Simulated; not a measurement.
# Br2Li2O4H8, a composed functional: a self-consistent calculation at fixed positions

Program: an electronic-structure code (development build), plane waves with its own PAW datasets. The cell is strained, with displaced atoms. It was generated, and needn't be a real material.

## Input

Lengths are in Å, energies in eV and positions fractional. Keys for the starting density, mixing and convergence are left out.

```yaml
crystal:
  lattice:
    - [5.141659, 0.048876, -0.10004]
    - [2.620589, 5.73133, -0.046184]
    - [0.776976, 2.672571, 5.627466]
  atoms:
    - { symbol: Br, position: [0.266739, 0.105774, 0.242581] }
    - { symbol: Br, position: [0.733516, 0.87911, 0.752142] }
    - { symbol: Li, position: [0.324086, 0.382327, 0.483342] }
    - { symbol: Li, position: [0.687626, 0.623793, 0.518502] }
    - { symbol: O, position: [0.985505, 0.723001, 0.303181] }
    - { symbol: O, position: [0.022743, 0.269602, 0.712263] }
    - { symbol: O, position: [0.638798, 0.474929, 0.295747] }
    - { symbol: O, position: [0.377098, 0.531253, 0.714071] }
    - { symbol: H, position: [0.972166, 0.856491, 0.33117] }
    - { symbol: H, position: [0.019914, 0.150943, 0.685143] }
    - { symbol: H, position: [0.814158, 0.371119, 0.305377] }
    - { symbol: H, position: [0.193497, 0.61887, 0.70833] }
    - { symbol: H, position: [0.580022, 0.626073, 0.137311] }
    - { symbol: H, position: [0.405975, 0.376671, 0.871193] }
    - { symbol: H, position: [0.971121, 0.781484, 0.119192] }
    - { symbol: H, position: [0.027725, 0.224788, 0.87177] }
kpoints:
  mp_grid: { grid: [4, 4, 3], shift: [0.0, 0.5, 0.5] }
magnetization:
  spin_polarized: false
scf:
  occupations: { method: gaussian, width: 0.0695 }
  lower_state_search: "off"
hamiltonian:
  pseudopotentials: { kind: paw }
  xc:
    exchange: { pbe: { weight: 1.0, kappa: 0.696, mu: 0.189 } }
    correlation: lyp
basis:
  ecutwfc: 420
```

## Result

- Free energy: -8331.7395 eV per cell, -520.7337 eV per atom (its zero depends on the PAW datasets)
- Energy extrapolated to zero smearing: -8331.7395 eV per cell
- Valence electrons: 52
- k-points at the start of the run: 24
- Spin: not polarised

Electrons near each atom are the smooth valence density's integral over a sphere (radii in Å: Br 1.40, Li 1.40, O 0.95, H 0.66). The spheres may overlap, only waves up to 11 Å⁻¹ are summed, and the values aren't ionic charges.

| Atom | Electrons |
|---|---|
| Br 1 | 6.12 |
| Br 2 | 6.12 |
| Li 3 | 3.13 |
| Li 4 | 3.23 |
| O 5 | 6.02 |
| O 6 | 6.19 |
| O 7 | 6.11 |
| O 8 | 6.08 |
| H 9 | 1.23 |
| H 10 | 1.45 |
| H 11 | 1.42 |
| H 12 | 1.38 |
| H 13 | 0.96 |
| H 14 | 0.94 |
| H 15 | 0.85 |
| H 16 | 1.19 |

Long-wave Fourier components of the smooth valence density, as its integral over the cell times exp(-iG·r), in electrons:

| h k l | d, Å | Re | Im |
|---|---|---|---|
| 0 0 1 | 5.639 | -9.59 | 0.34 |
| 0 1 0 | 5.157 | -8.91 | 0.56 |
| 0 1 1 | 5.025 | 9.47 | -0.87 |
| 1 0 0 | 4.638 | 2.42 | 0.14 |
| 1 1 0 | 4.520 | -1.28 | -0.84 |
| 1 1 1 | 4.160 | -2.62 | -0.21 |
| 1 0 -1 | 3.750 | -1.59 | -0.39 |
| 1 0 1 | 3.434 | 2.29 | -0.75 |
| 0 1 -1 | 3.187 | 1.20 | -0.44 |
| 1 1 -1 | 3.116 | 0.43 | -0.34 |
| 0 1 2 | 3.093 | -0.43 | -0.68 |
| 1 2 1 | 3.071 | 2.96 | -0.56 |
| 1 -1 -1 | 2.956 | 18.3 | -0.20 |
| 1 -1 0 | 2.896 | 12.2 | -0.20 |

This state isn't known to be the ground state.
